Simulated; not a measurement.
# IrO6Ba2Sr, PBE: a self-consistent calculation at fixed positions

Program: an electronic-structure code (development build), plane waves with its own PAW datasets. The cell is a slab in vacuum. It was generated, and needn't be a real material.

## Input

Lengths are in Å, energies in eV and positions fractional. Keys for the starting density, mixing and convergence are left out.

```yaml
crystal:
  lattice:
    - [10.476063, 0.0, 0.0]
    - [-1.632155, -5.691324, 0.0]
    - [0.0, 0.0, 19.27589927]
  atoms:
    - { symbol: Ir, position: [0.896512, 0.241467, 0.55903484] }
    - { symbol: O, position: [0.026431, 0.561302, 0.52349817] }
    - { symbol: O, position: [0.021031, 0.114602, 0.52319576] }
    - { symbol: O, position: [0.543738, 0.567539, 0.50428225] }
    - { symbol: O, position: [0.339878, 0.257513, 0.4420526] }
    - { symbol: O, position: [0.822645, 0.210855, 0.46095511] }
    - { symbol: O, position: [0.316973, 0.697161, 0.44096516] }
    - { symbol: Ba, position: [0.543602, 0.100693, 0.52934163] }
    - { symbol: Ba, position: [0.805236, 0.734216, 0.45286285] }
    - { symbol: Sr, position: [0.191726, 0.900511, 0.48291406] }
kpoints:
  mp_grid: { grid: [2, 3, 1], shift: [0.5, 0.0, 0.0] }
magnetization:
  spin_polarized: false
scf:
  occupations: { method: fermi_dirac }
  lower_state_search: "off"
hamiltonian:
  pseudopotentials: { kind: paw }
  xc: pbe
efield:
  axis: 3
  dipole_correction: true
  amplitude: 0.291
basis:
  ecutwfc: 420
```

## Result

- Free energy: -30772.6630 eV per cell, -3077.2663 eV per atom (its zero depends on the PAW datasets)
- Energy extrapolated to zero smearing: -30772.3997 eV per cell
- Valence electrons: 83
- k-points at the start of the run: 3
- Spin: not polarised

Electrons near each atom are the smooth valence density's integral over a sphere (radii in Å: Ir 1.40, O 0.95, Ba 1.40, Sr 1.40). The spheres may overlap, only waves up to 11 Å⁻¹ are summed, and the values aren't ionic charges.

| Atom | Electrons |
|---|---|
| Ir 1 | 16.02 |
| O 2 | 5.45 |
| O 3 | 5.60 |
| O 4 | 5.34 |
| O 5 | 5.29 |
| O 6 | 5.49 |
| O 7 | 5.35 |
| Ba 8 | 7.29 |
| Ba 9 | 7.31 |
| Sr 10 | 8.22 |

Long-wave Fourier components of the smooth valence density, as its integral over the cell times exp(-iG·r), in electrons:

| h k l | d, Å | Re | Im |
|---|---|---|---|
| 0 0 1 | 19.276 | -78.9 | -0.05 |
| 1 0 0 | 10.070 | 13.4 | 6.32 |
| 0 0 2 | 9.638 | 67.4 | 0.12 |
| 1 0 1 | 8.925 | -17.6 | -0.68 |
| 1 0 -1 | 8.925 | -7.71 | -10.8 |
| 1 0 2 | 6.963 | 19.3 | -4.89 |
| 1 0 -2 | 6.963 | 1.69 | 13.3 |
| 0 0 3 | 6.425 | -51.2 | -0.16 |
| 0 1 0 | 5.691 | 4.45 | -12.1 |
| 1 -1 0 | 5.669 | -8.83 | 6.95 |
| 0 1 1 | 5.458 | 2.53 | 12.1 |
| 0 1 -1 | 5.458 | -11.1 | 10.2 |
| 1 -1 1 | 5.439 | 3.86 | -10.7 |
| 1 -1 -1 | 5.439 | 12.5 | -1.54 |

This state isn't known to be the ground state.
